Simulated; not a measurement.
# Rb2Pr2Ag2Se6, r2SCAN: a self-consistent calculation at fixed positions

Program: an electronic-structure code (development build), plane waves with its own PAW datasets. The cell is a known structure type with other elements put in, at an estimated volume. It was generated, and needn't be a real material.

## Input

Lengths are in Å, energies in eV and positions fractional. Keys for the starting density, mixing and convergence are left out.

```yaml
crystal:
  lattice:
    - [4.29970589, 0.0, 0.0]
    - [2.14985295, -7.62558942, 0.0]
    - [0.0, 0.0, -11.05492611]
  atoms:
    - { symbol: Rb, position: [0.74604, 0.50792, 0.75] }
    - { symbol: Rb, position: [0.25396, 0.49208, 0.25] }
    - { symbol: Pr, position: [0.0, 0.0, 0.0] }
    - { symbol: Pr, position: [0.0, 0.0, 0.5] }
    - { symbol: Ag, position: [0.45827, 0.08346, 0.75] }
    - { symbol: Ag, position: [0.54173, 0.91654, 0.25] }
    - { symbol: Se, position: [0.06557, 0.86886, 0.75] }
    - { symbol: Se, position: [0.93443, 0.13114, 0.25] }
    - { symbol: Se, position: [0.37264, 0.25472, 0.95863] }
    - { symbol: Se, position: [0.62736, 0.74528, 0.45863] }
    - { symbol: Se, position: [0.62736, 0.74528, 0.04137] }
    - { symbol: Se, position: [0.37264, 0.25472, 0.54137] }
kpoints:
  mp_grid: { grid: [4, 3, 2], shift: [0.5, 0.5, 0.0] }
magnetization:
  spin_polarized: false
scf:
  occupations: { method: fermi_dirac, width: 0.0212 }
  lower_state_search: standard
hamiltonian:
  pseudopotentials: { kind: paw }
  xc: r2scan
basis:
  ecutwfc: 500
```

## Result

- Free energy: -68544.4397 eV per cell, -5712.0366 eV per atom (its zero depends on the PAW datasets)
- Energy extrapolated to zero smearing: -68544.4107 eV per cell
- Valence electrons: 178
- k-points at the start of the run: 12
- Spin: not polarised

Electrons near each atom are the smooth valence density's integral over a sphere (radii in Å: Rb 1.40, Pr 1.40, Ag 1.40, Se 1.40). The spheres may overlap, only waves up to 11 Å⁻¹ are summed, and the values aren't ionic charges.

| Atom | Electrons |
|---|---|
| Rb 1 | 7.46 |
| Rb 2 | 7.46 |
| Pr 3 | 10.29 |
| Pr 4 | 10.29 |
| Ag 5 | 18.08 |
| Ag 6 | 18.08 |
| Se 7 | 15.07 |
| Se 8 | 15.07 |
| Se 9 | 15.03 |
| Se 10 | 15.03 |
| Se 11 | 15.03 |
| Se 12 | 15.03 |

Long-wave Fourier components of the smooth valence density, as its integral over the cell times exp(-iG·r), in electrons:

| h k l | d, Å | Re | Im |
|---|---|---|---|
| 0 1 0 | 7.626 | 55.9 | 0.00 |
| 0 1 1 | 6.277 | 10.0 | 0.00 |
| 0 1 -1 | 6.277 | -10.0 | 0.00 |
| 0 0 2 | 5.527 | -6.63 | 0.00 |
| 0 1 2 | 4.475 | -17.6 | 0.00 |
| 0 1 -2 | 4.475 | -17.6 | 0.00 |
| 1 0 0 | 4.138 | -26.2 | 0.00 |
| 1 1 0 | 4.138 | -26.2 | 0.00 |
| 1 0 1 | 3.876 | 16.1 | 0.00 |
| 1 0 -1 | 3.876 | -16.1 | 0.00 |
| 1 1 1 | 3.876 | -16.1 | 0.00 |
| 1 1 -1 | 3.876 | 16.1 | 0.00 |
| 0 2 0 | 3.813 | -12.0 | 0.00 |
| 0 2 1 | 3.604 | 0.56 | 0.00 |

This state isn't known to be the ground state.
